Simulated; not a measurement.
# Co2Se4Zr2, HSE06: a self-consistent calculation at fixed positions

Program: an electronic-structure code (development build), plane waves with its own PAW datasets. The cell is a known structure type with other elements put in, at an estimated volume. It was generated, and needn't be a real material.

## Input

Lengths are in Å, energies in eV and positions fractional. Keys for the starting density, mixing and convergence are left out.

```yaml
crystal:
  lattice:
    - [7.069571, 0.0, 0.0]
    - [0.0, 7.069571, 0.0]
    - [0.0, 0.0, 3.365369]
  atoms:
    - { symbol: Co, position: [0.5, 0.0, 0.0] }
    - { symbol: Co, position: [0.0, 0.5, 0.0] }
    - { symbol: Se, position: [0.347, 0.1528, 0.5] }
    - { symbol: Se, position: [0.8472, 0.347, 0.5] }
    - { symbol: Se, position: [0.653, 0.8472, 0.5] }
    - { symbol: Se, position: [0.1528, 0.653, 0.5] }
    - { symbol: Zr, position: [0.0, 0.0, 0.0] }
    - { symbol: Zr, position: [0.5, 0.5, 0.0] }
kpoints:
  mp_grid: { grid: [2, 2, 3], shift: [0, 0, 0] }
magnetization:
  spin_polarized: false
scf:
  occupations: { method: cold, width: 0.0959 }
hamiltonian:
  pseudopotentials: { kind: paw }
  xc: hse06
basis:
  ecutwfc: 420
```

## Result

The hybrid ran on the mesh above. Its free energy and density were then corrected to a 3×3×5 mesh, by adding the change that a PBE run showed between the two meshes.

- Free energy: -40504.8945 eV per cell, -5063.1118 eV per atom (its zero depends on the PAW datasets)
- Valence electrons: 122
- k-points at the start of the run: 6
- Spin: not polarised

Electrons near each atom are the smooth valence density's integral over a sphere (radii in Å: Co 1.39, Se 1.40, Zr 1.40). The spheres may overlap, only waves up to 11 Å⁻¹ are summed, and the values aren't ionic charges.

| Atom | Electrons |
|---|---|
| Co 1 | 17.15 |
| Co 2 | 17.15 |
| Se 3 | 15.20 |
| Se 4 | 15.20 |
| Se 5 | 15.20 |
| Se 6 | 15.20 |
| Zr 7 | 9.60 |
| Zr 8 | 9.60 |

Long-wave Fourier components of the smooth valence density, as its integral over the cell times exp(-iG·r), in electrons:

| h k l | d, Å | Re | Im |
|---|---|---|---|
| 0 1 0 | 7.070 | 0.03 | 0.00 |
| 1 0 0 | 7.070 | 0.03 | 0.00 |
| 1 1 0 | 4.999 | -30.7 | 0.00 |
| 1 -1 0 | 4.999 | -30.7 | 0.00 |
| 0 2 0 | 3.535 | 24.5 | 0.00 |
| 2 0 0 | 3.535 | 24.5 | 0.00 |
| 0 0 1 | 3.365 | -7.19 | 0.00 |
| 1 2 0 | 3.162 | -34.5 | 0.00 |
| 1 -2 0 | 3.162 | 34.4 | 0.00 |
| 2 1 0 | 3.162 | 34.4 | 0.00 |
| 2 -1 0 | 3.162 | -34.5 | 0.00 |
| 0 1 1 | 3.039 | -0.02 | 0.00 |
| 0 1 -1 | 3.039 | -0.02 | 0.00 |
| 1 0 1 | 3.039 | -0.02 | 0.00 |

This state isn't known to be the ground state.
